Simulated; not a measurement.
# PtCoTe6, a composed functional: a self-consistent calculation at fixed positions

Program: an electronic-structure code (development build), plane waves with its own PAW datasets. The cell is a known structure type with other elements put in, at an estimated volume. It was generated, and needn't be a real material.

## Input

Lengths are in Å, energies in eV and positions fractional. Keys for the starting density, mixing and convergence are left out.

```yaml
crystal:
  lattice:
    - [6.853035, 0.0, 0.0]
    - [-3.426518, 5.934907, 0.0]
    - [0.0, -3.9566, 6.309357]
  atoms:
    - { symbol: Pt, position: [0.0, 0.0, 0.0] }
    - { symbol: Co, position: [0.5, 0.0, 0.5] }
    - { symbol: Te, position: [0.236, 0.876, 0.751] }
    - { symbol: Te, position: [0.875, 0.111, 0.751] }
    - { symbol: Te, position: [0.64, 0.515, 0.751] }
    - { symbol: Te, position: [0.764, 0.124, 0.249] }
    - { symbol: Te, position: [0.125, 0.889, 0.249] }
    - { symbol: Te, position: [0.36, 0.485, 0.249] }
kpoints:
  mp_grid: { grid: [2, 2, 2], shift: [0, 0, 0] }
magnetization:
  spin_polarized: false
scf:
  occupations: { method: fermi_dirac }
hamiltonian:
  pseudopotentials: { kind: paw }
  xc:
    exchange: hjs_pbesol
    correlation: pbesol
    exx: { coeff: 0.159, omega: 0.272 }
basis:
  ecutwfc: 420
```

## Result

The hybrid ran on the mesh above. Its free energy and density were then corrected to a 3×4×3 mesh, by adding the change that a PBEsol run showed between the two meshes.

- Free energy: -59008.3751 eV per cell, -7376.0469 eV per atom (its zero depends on the PAW datasets)
- Valence electrons: 131
- k-points at the start of the run: 4
- Spin: not polarised

Electrons near each atom are the smooth valence density's integral over a sphere (radii in Å: Pt 1.40, Co 1.39, Te 1.40). The spheres may overlap, only waves up to 11 Å⁻¹ are summed, and the values aren't ionic charges.

| Atom | Electrons |
|---|---|
| Pt 1 | 17.35 |
| Co 2 | 16.44 |
| Te 3 | 13.97 |
| Te 4 | 13.97 |
| Te 5 | 13.96 |
| Te 6 | 13.97 |
| Te 7 | 13.97 |
| Te 8 | 13.96 |

Long-wave Fourier components of the smooth valence density, as its integral over the cell times exp(-iG·r), in electrons:

| h k l | d, Å | Re | Im |
|---|---|---|---|
| 0 0 1 | 6.309 | 0.64 | 0.00 |
| 1 0 0 | 5.663 | 4.16 | 0.00 |
| 1 -1 0 | 5.663 | 4.15 | 0.00 |
| 0 1 -1 | 5.663 | 4.15 | 0.00 |
| 1 -1 1 | 5.028 | 42.1 | 0.00 |
| 0 1 0 | 5.028 | 42.1 | 0.00 |
| 1 0 -1 | 5.028 | 42.1 | 0.00 |
| 0 1 -2 | 3.700 | 16.1 | 0.00 |
| 1 0 1 | 3.700 | 16.1 | 0.00 |
| 1 -1 -1 | 3.700 | 16.1 | 0.00 |
| 2 -1 0 | 3.426 | -2.94 | 0.00 |
| 1 -2 1 | 3.426 | -2.94 | 0.00 |
| 1 1 -1 | 3.426 | -2.94 | 0.00 |
| 1 -1 2 | 3.192 | -4.52 | 0.00 |

This state isn't known to be the ground state.
